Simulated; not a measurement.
# PdSc, BLYP: a self-consistent calculation at fixed positions

Program: an electronic-structure code (development build), plane waves with its own PAW datasets. The cell is a known structure type with other elements put in, at an estimated volume. It was generated, and needn't be a real material.

## Input

Lengths are in Å, energies in eV and positions fractional. Keys for the starting density, mixing and convergence are left out.

```yaml
crystal:
  lattice:
    - [1.53135617, 2.65238319, 0.0]
    - [-1.53135617, 2.65238319, 0.0]
    - [0.0, 0.0, 4.59240755]
  atoms:
    - { symbol: Pd, position: [0.3333, 0.3334, 0.5] }
    - { symbol: Sc, position: [0.0, 0.0, 0.0] }
kpoints:
  mp_grid: { grid: [7, 7, 4], shift: [0.0, 0.0, 0.0] }
magnetization:
  spin_polarized: false
scf:
  occupations: { method: fermi_dirac, width: 0.013 }
  lower_state_search: "off"
hamiltonian:
  pseudopotentials: { kind: paw }
  xc: blyp
basis:
  ecutwfc: 420
```

## Result

- Free energy: -9130.5462 eV per cell, -4565.2731 eV per atom (its zero depends on the PAW datasets)
- Energy extrapolated to zero smearing: -9130.5456 eV per cell
- Valence electrons: 29
- k-points at the start of the run: 48
- Spin: not polarised

Electrons near each atom are the smooth valence density's integral over a sphere (radii in Å: Pd 1.40, Sc 1.40). The spheres may overlap, only waves up to 11 Å⁻¹ are summed, and the values aren't ionic charges.

| Atom | Electrons |
|---|---|
| Pd 1 | 17.25 |
| Sc 2 | 9.67 |

Long-wave Fourier components of the smooth valence density, as its integral over the cell times exp(-iG·r), in electrons:

| h k l | d, Å | Re | Im |
|---|---|---|---|
| 0 0 1 | 4.592 | -6.48 | 0.00 |
| 0 1 0 | 2.652 | 0.41 | -9.10 |
| 1 0 0 | 2.652 | 0.42 | -9.11 |
| 1 1 0 | 2.652 | 0.42 | 9.11 |
| 0 1 1 | 2.297 | 9.33 | 7.66 |
| 0 1 -1 | 2.297 | 9.33 | 7.66 |
| 1 0 1 | 2.297 | 9.32 | 7.67 |
| 1 0 -1 | 2.297 | 9.32 | 7.67 |
| 1 1 1 | 2.297 | 9.32 | -7.67 |
| 1 1 -1 | 2.297 | 9.32 | -7.67 |
| 0 0 2 | 2.296 | 13.8 | 0.00 |
| 0 1 2 | 1.736 | 0.41 | -5.05 |
| 0 1 -2 | 1.736 | 0.41 | -5.05 |
| 1 0 2 | 1.736 | 0.42 | -5.05 |

This state isn't known to be the ground state.
